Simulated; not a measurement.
# AuBe, a composed functional: a self-consistent calculation at fixed positions

Program: an electronic-structure code (development build), plane waves with its own PAW datasets. The cell is a known structure type with other elements put in, then strained and with its atoms displaced. It was generated, and needn't be a real material.

## Input

Lengths are in Å, energies in eV and positions fractional. Keys for the starting density, mixing and convergence are left out.

```yaml
crystal:
  lattice:
    - [3.005843, -0.001508, -0.00758]
    - [-0.001508, 2.993001, -0.014742]
    - [-0.00758, -0.014742, 3.017037]
  atoms:
    - { symbol: Au, position: [0.91886, 0.974256, 0.002998] }
    - { symbol: Be, position: [0.512834, 0.488058, 0.5672] }
kpoints:
  mp_grid: { grid: [6, 6, 6], shift: [0.5, 0.5, 0.5] }
magnetization:
  spin_polarized: false
scf:
  occupations: { method: fermi_dirac }
  lower_state_search: "off"
hamiltonian:
  pseudopotentials: { kind: paw }
  xc: { exchange: r2scan, correlation: pbesol }
basis:
  ecutwfc: 500
```

## Result

- Free energy: -13271.1462 eV per cell, -6635.5731 eV per atom (its zero depends on the PAW datasets)
- Energy extrapolated to zero smearing: -13271.1370 eV per cell
- Valence electrons: 21
- k-points at the start of the run: 108
- Spin: not polarised

Electrons near each atom are the smooth valence density's integral over a sphere (radii in Å: Au 1.40, Be 1.31). The spheres may overlap, only waves up to 11 Å⁻¹ are summed, and the values aren't ionic charges.

| Atom | Electrons |
|---|---|
| Au 1 | 18.04 |
| Be 2 | 1.89 |

Long-wave Fourier components of the smooth valence density, as its integral over the cell times exp(-iG·r), in electrons:

| h k l | d, Å | Re | Im |
|---|---|---|---|
| 0 0 1 | 3.017 | 11.3 | 0.05 |
| 1 0 0 | 3.006 | 9.73 | 5.86 |
| 0 1 0 | 2.993 | 11.1 | 1.86 |
| 0 1 -1 | 2.135 | 7.72 | 1.43 |
| 1 0 -1 | 2.135 | 6.80 | 3.95 |
| 1 0 1 | 2.124 | 6.83 | 3.61 |
| 1 -1 0 | 2.122 | 7.31 | 2.62 |
| 1 1 0 | 2.120 | 6.08 | 4.78 |
| 0 1 1 | 2.114 | 7.64 | 1.07 |
| 1 1 -1 | 1.743 | 4.24 | 3.49 |
| 1 -1 1 | 1.738 | 5.18 | 1.73 |
| 1 -1 -1 | 1.733 | 5.07 | 1.94 |
| 1 1 1 | 1.726 | 4.31 | 3.23 |
| 0 0 2 | 1.508 | 3.77 | -0.11 |

This state isn't known to be the ground state.
